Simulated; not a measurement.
# Se2F2Tb2, PBE: a self-consistent calculation at fixed positions

Program: an electronic-structure code (development build), plane waves with its own PAW datasets. The cell is a known structure type with other elements put in, then strained and with its atoms displaced. It was generated, and needn't be a real material.

## Input

Lengths are in Å, energies in eV and positions fractional. Keys for the starting density, mixing and convergence are left out.

```yaml
crystal:
  lattice:
    - [3.906839, 0.010144, 0.008743]
    - [0.010144, 3.931235, 0.004333]
    - [0.015693, 0.007778, 7.101392]
  atoms:
    - { symbol: Se, position: [0.243582, 0.259061, 0.644772] }
    - { symbol: Se, position: [0.759794, 0.750533, 0.356065] }
    - { symbol: F, position: [0.739991, 0.234217, 0.002618] }
    - { symbol: F, position: [0.230916, 0.761413, 0.002084] }
    - { symbol: Tb, position: [0.258816, 0.268234, 0.226573], spin: 6, spin_axis: [1.0, 0.0, 0.0] }
    - { symbol: Tb, position: [0.749313, 0.75218, 0.764613], spin: 6, spin_axis: [-0.5, 0.86602, 0.0] }
kpoints:
  mp_grid: { grid: [5, 5, 3], shift: [0.5, 0.0, 0.0] }
magnetization:
  noncollinear: true
  spin_orbit: false
scf:
  occupations: { method: fermi_dirac }
hamiltonian:
  pseudopotentials: { kind: paw }
  xc: pbe
basis:
  ecutwfc: 420
```

## Result

- Free energy: -32453.5059 eV per cell, -5408.9176 eV per atom (its zero depends on the PAW datasets)
- Energy extrapolated to zero smearing: -32453.3650 eV per cell
- Valence electrons: 84
- k-points at the start of the run: 38
- Spin: spinor wavefunctions
- Total spin moment of the cell: about (0.2, 0.4, 0.0) μB

Electrons near each atom are the smooth valence density's integral over a sphere (radii in Å: Se 1.40, F 0.96, Tb 1.40). The spheres may overlap, only waves up to 11 Å⁻¹ are summed, and the values aren't ionic charges. The spin moments are the program's own, under a smooth weight round each atom that overlaps its neighbours', so an atom can show some of a neighbour's spin and they needn't add up to the total.

| Atom | Electrons | Spin moment (x, y, z), μB |
|---|---|---|
| Se 1 | 15.18 | -0.01, 0.01, 0.00 |
| Se 2 | 15.18 | 0.01, -0.01, 0.00 |
| F 3 | 6.70 | 0.01, 0.00, 0.00 |
| F 4 | 6.70 | 0.01, 0.00, 0.00 |
| Tb 5 | 16.61 | 5.02, -2.65, 0.00 |
| Tb 6 | 16.61 | -4.80, 3.02, 0.00 |

Long-wave Fourier components of the smooth valence density, as its integral over the cell times exp(-iG·r), in electrons:

| h k l | d, Å | Re | Im |
|---|---|---|---|
| 0 0 1 | 7.101 | -0.87 | -0.04 |
| 0 1 0 | 3.931 | -1.01 | 0.13 |
| 1 0 0 | 3.907 | 0.82 | 0.05 |
| 0 0 2 | 3.551 | -19.1 | -1.71 |
| 0 1 1 | 3.442 | -5.10 | 0.29 |
| 0 1 -1 | 3.436 | 7.50 | -1.76 |
| 1 0 1 | 3.429 | -6.84 | -0.27 |
| 1 0 -1 | 3.417 | 5.78 | -1.14 |
| 1 1 0 | 2.778 | -31.8 | 3.88 |
| 1 -1 0 | 2.764 | 31.7 | 0.42 |
| 0 1 2 | 2.638 | -22.2 | 0.70 |
| 1 0 2 | 2.633 | -23.5 | 0.21 |
| 0 1 -2 | 2.632 | 26.2 | -1.14 |
| 1 0 -2 | 2.622 | 24.6 | -0.51 |

This state isn't known to be the ground state. An open f shell has many self-consistent states, and a run often ends in a higher one.
